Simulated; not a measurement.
# F12Br2Au2, a composed functional: a self-consistent calculation at fixed positions

Program: an electronic-structure code (development build), plane waves with its own PAW datasets. The cell is strained, with displaced atoms. It was generated, and needn't be a real material.

## Input

Lengths are in Å, energies in eV and positions fractional. Keys for the starting density, mixing and convergence are left out.

```yaml
crystal:
  lattice:
    - [5.28675, -0.007914, -0.09292]
    - [-0.00852, 5.768439, -0.137693]
    - [-1.83307, -0.199948, 8.328517]
  atoms:
    - { symbol: F, position: [0.362404, 0.04498, 0.287022] }
    - { symbol: F, position: [0.636733, 0.559858, 0.715113] }
    - { symbol: F, position: [0.804057, 0.910083, 0.427882] }
    - { symbol: F, position: [0.194486, 0.411962, 0.581319] }
    - { symbol: F, position: [0.729596, 0.460144, 0.371231] }
    - { symbol: F, position: [0.271001, 0.9599, 0.625659] }
    - { symbol: F, position: [0.298326, 0.025127, 0.961341] }
    - { symbol: F, position: [0.718621, 0.504671, 0.043233] }
    - { symbol: F, position: [0.18126, 0.414813, 0.918115] }
    - { symbol: F, position: [0.80917, 0.917278, 0.077379] }
    - { symbol: Br, position: [0.448357, 0.230201, 0.675254] }
    - { symbol: Br, position: [0.539608, 0.745948, 0.327629] }
    - { symbol: Au, position: [0.267048, 0.258292, 0.085556] }
    - { symbol: Au, position: [0.742146, 0.746289, 0.914845] }
    - { symbol: F, position: [0.230807, 0.539673, 0.226824] }
    - { symbol: F, position: [0.776099, 0.043251, 0.768559] }
kpoints:
  mp_grid: { grid: [4, 3, 2], shift: [0.0, 0.0, 0.0] }
magnetization:
  spin_polarized: false
scf:
  occupations: { method: fermi_dirac }
  lower_state_search: "off"
hamiltonian:
  pseudopotentials: { kind: paw }
  xc: { exchange: rpw86, correlation: lyp }
basis:
  ecutwfc: 420
```

## Result

- Free energy: -41836.4290 eV per cell, -2614.7768 eV per atom (its zero depends on the PAW datasets)
- Energy extrapolated to zero smearing: -41836.4290 eV per cell
- Valence electrons: 136
- k-points at the start of the run: 14
- Spin: not polarised

Electrons near each atom are the smooth valence density's integral over a sphere (radii in Å: F 0.96, Br 1.40, Au 1.40). The spheres may overlap, only waves up to 11 Å⁻¹ are summed, and the values aren't ionic charges.

| Atom | Electrons |
|---|---|
| F 1 | 6.67 |
| F 2 | 6.72 |
| F 3 | 6.71 |
| F 4 | 6.66 |
| F 5 | 6.59 |
| F 6 | 6.65 |
| F 7 | 6.88 |
| F 8 | 6.72 |
| F 9 | 6.87 |
| F 10 | 7.00 |
| Br 11 | 6.65 |
| Br 12 | 6.72 |
| Au 13 | 19.02 |
| Au 14 | 19.00 |
| F 15 | 6.70 |
| F 16 | 6.63 |

Long-wave Fourier components of the smooth valence density, as its integral over the cell times exp(-iG·r), in electrons:

| h k l | d, Å | Re | Im |
|---|---|---|---|
| 0 0 1 | 8.288 | 26.8 | 0.28 |
| 0 1 0 | 5.763 | -0.72 | -0.37 |
| 1 0 0 | 5.143 | -13.4 | 0.11 |
| 1 0 -1 | 4.911 | 14.5 | -0.65 |
| 0 1 -1 | 4.843 | 2.54 | -4.22 |
| 0 1 1 | 4.628 | -5.63 | 1.96 |
| 0 0 2 | 4.144 | 10.2 | -0.65 |
| 1 0 1 | 3.976 | -8.61 | 1.16 |
| 1 -1 0 | 3.864 | 37.6 | -1.18 |
| 1 1 0 | 3.811 | -39.4 | -0.65 |
| 1 1 -1 | 3.767 | -24.4 | -0.59 |
| 1 -1 -1 | 3.710 | 23.5 | -4.09 |
| 1 0 -2 | 3.670 | 39.9 | 0.31 |
| 0 1 -2 | 3.444 | 22.0 | -2.07 |

This state isn't known to be the ground state.
